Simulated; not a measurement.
# H3MgKNi3Se2, PBE: a self-consistent calculation at fixed positions

Program: an electronic-structure code (development build), plane waves with its own PAW datasets. The cell is a stack of two films. It was generated, and needn't be a real material.

## Input

Lengths are in Å, energies in eV and positions fractional. Keys for the starting density, mixing and convergence are left out.

```yaml
crystal:
  lattice:
    - [4.106566, -0.022635, 0.016306]
    - [0.007198, -4.102331, 0.066042]
    - [0.035406, -0.143536, 9.02047]
  atoms:
    - { symbol: H, position: [0.648799, 0.665691, 0.331296] }
    - { symbol: H, position: [0.604639, 0.175268, 0.1136] }
    - { symbol: H, position: [0.131393, 0.721999, 0.108597] }
    - { symbol: Mg, position: [0.680224, 0.63394, 0.097346] }
    - { symbol: K, position: [0.169312, 0.239989, 0.313281] }
    - { symbol: Ni, position: [0.386495, 0.257946, 0.567407] }
    - { symbol: Ni, position: [0.047219, 0.01719, 0.809334] }
    - { symbol: Ni, position: [0.862979, 0.51641, 0.700375] }
    - { symbol: Se, position: [0.349275, 0.548653, 0.832297] }
    - { symbol: Se, position: [0.79484, 0.011965, 0.562461] }
kpoints:
  mp_grid: { grid: [5, 5, 2], shift: [0.0, 0.5, 0.0] }
magnetization:
  spin_polarized: false
scf:
  occupations: { method: gaussian, width: 0.072 }
  lower_state_search: "off"
hamiltonian:
  pseudopotentials: { kind: paw }
  xc: pbe
basis:
  ecutwfc: 420
```

## Result

- Free energy: -31964.6594 eV per cell, -3196.4659 eV per atom (its zero depends on the PAW datasets)
- Energy extrapolated to zero smearing: -31964.6516 eV per cell
- Valence electrons: 108
- k-points at the start of the run: 26
- Spin: not polarised

Electrons near each atom are the smooth valence density's integral over a sphere (radii in Å: H 0.66, Mg 1.40, K 1.40, Ni 1.38, Se 1.40). The spheres may overlap, only waves up to 11 Å⁻¹ are summed, and the values aren't ionic charges.

| Atom | Electrons |
|---|---|
| H 1 | 0.59 |
| H 2 | 0.64 |
| H 3 | 0.63 |
| Mg 4 | 8.88 |
| K 5 | 7.98 |
| Ni 6 | 18.05 |
| Ni 7 | 17.65 |
| Ni 8 | 17.95 |
| Se 9 | 15.16 |
| Se 10 | 15.62 |

Long-wave Fourier components of the smooth valence density, as its integral over the cell times exp(-iG·r), in electrons:

| h k l | d, Å | Re | Im |
|---|---|---|---|
| 0 0 1 | 9.017 | -15.8 | 43.6 |
| 0 0 2 | 4.508 | -13.4 | -12.4 |
| 1 0 0 | 4.106 | 8.14 | 1.31 |
| 0 1 0 | 4.101 | -5.28 | -12.1 |
| 0 1 1 | 3.779 | -8.77 | 18.7 |
| 1 0 1 | 3.748 | 3.44 | 7.95 |
| 1 0 -1 | 3.726 | 0.95 | -17.3 |
| 0 1 -1 | 3.689 | -12.2 | 24.9 |
| 0 1 2 | 3.083 | 8.39 | -1.34 |
| 1 0 2 | 3.048 | 4.93 | 13.6 |
| 1 0 -2 | 3.024 | -46.5 | -2.64 |
| 0 0 3 | 3.006 | -17.5 | 2.50 |
| 0 1 -2 | 2.986 | 15.6 | -11.5 |
| 1 1 0 | 2.912 | 0.04 | 4.03 |

This state isn't known to be the ground state.
